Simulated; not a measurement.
# Ba2Sb4, a composed functional: a self-consistent calculation at fixed positions

Program: an electronic-structure code (development build), plane waves with its own PAW datasets. The cell is strained, with displaced atoms. It was generated, and needn't be a real material.

## Input

Lengths are in Å, energies in eV and positions fractional. Keys for the starting density, mixing and convergence are left out.

```yaml
crystal:
  lattice:
    - [5.159925, -0.1538, 0.009837]
    - [-0.129437, 4.405777, 0.072894]
    - [-1.865443, 0.210724, 9.454213]
  atoms:
    - { symbol: Ba, position: [0.455751, 0.210931, 0.291193] }
    - { symbol: Ba, position: [0.551579, 0.789792, 0.714499] }
    - { symbol: Sb, position: [0.858021, 0.260625, 0.048646] }
    - { symbol: Sb, position: [0.156666, 0.757256, 0.9864] }
    - { symbol: Sb, position: [0.024894, 0.255427, 0.582997] }
    - { symbol: Sb, position: [0.94518, 0.763121, 0.405088] }
kpoints:
  mp_grid: { grid: [4, 4, 2], shift: [0.5, 0.0, 0.5] }
magnetization:
  spin_polarized: false
scf:
  occupations: { method: fermi_dirac }
  lower_state_search: "off"
hamiltonian:
  pseudopotentials: { kind: paw }
  xc: { exchange: r2scan, correlation: pbe }
basis:
  ecutwfc: 500
```

## Result

- Free energy: -37927.6031 eV per cell, -6321.2672 eV per atom (its zero depends on the PAW datasets)
- Energy extrapolated to zero smearing: -37927.5794 eV per cell
- Valence electrons: 80
- k-points at the start of the run: 16
- Spin: not polarised

Electrons near each atom are the smooth valence density's integral over a sphere (radii in Å: Ba 1.40, Sb 1.40). The spheres may overlap, only waves up to 11 Å⁻¹ are summed, and the values aren't ionic charges.

| Atom | Electrons |
|---|---|
| Ba 1 | 7.39 |
| Ba 2 | 7.34 |
| Sb 3 | 13.11 |
| Sb 4 | 13.11 |
| Sb 5 | 13.20 |
| Sb 6 | 13.19 |

Long-wave Fourier components of the smooth valence density, as the integral over the cell of the density times exp(-iG·r), in electrons:

| h k l | d, Å | Re | Im |
|---|---|---|---|
| 0 0 1 | 9.454 | -0.53 | -3.88 |
| 1 0 0 | 5.059 | 25.5 | 1.81 |
| 1 0 -1 | 4.862 | -6.24 | -0.74 |
| 0 0 2 | 4.727 | 20.7 | -3.58 |
| 0 1 0 | 4.398 | 3.17 | -0.07 |
| 1 0 1 | 4.145 | 0.30 | -4.46 |
| 0 1 1 | 4.039 | -3.58 | 0.73 |
| 0 1 -1 | 3.938 | 0.99 | 1.53 |
| 1 0 -2 | 3.837 | 25.5 | 1.24 |
| 1 -1 0 | 3.408 | -10.3 | 0.64 |
| 1 -1 -1 | 3.376 | -4.42 | -1.55 |
| 0 1 2 | 3.274 | -22.5 | 1.70 |
| 1 1 0 | 3.237 | 6.92 | -1.61 |
| 0 1 -2 | 3.168 | 18.8 | -1.29 |

This state isn't known to be the ground state.
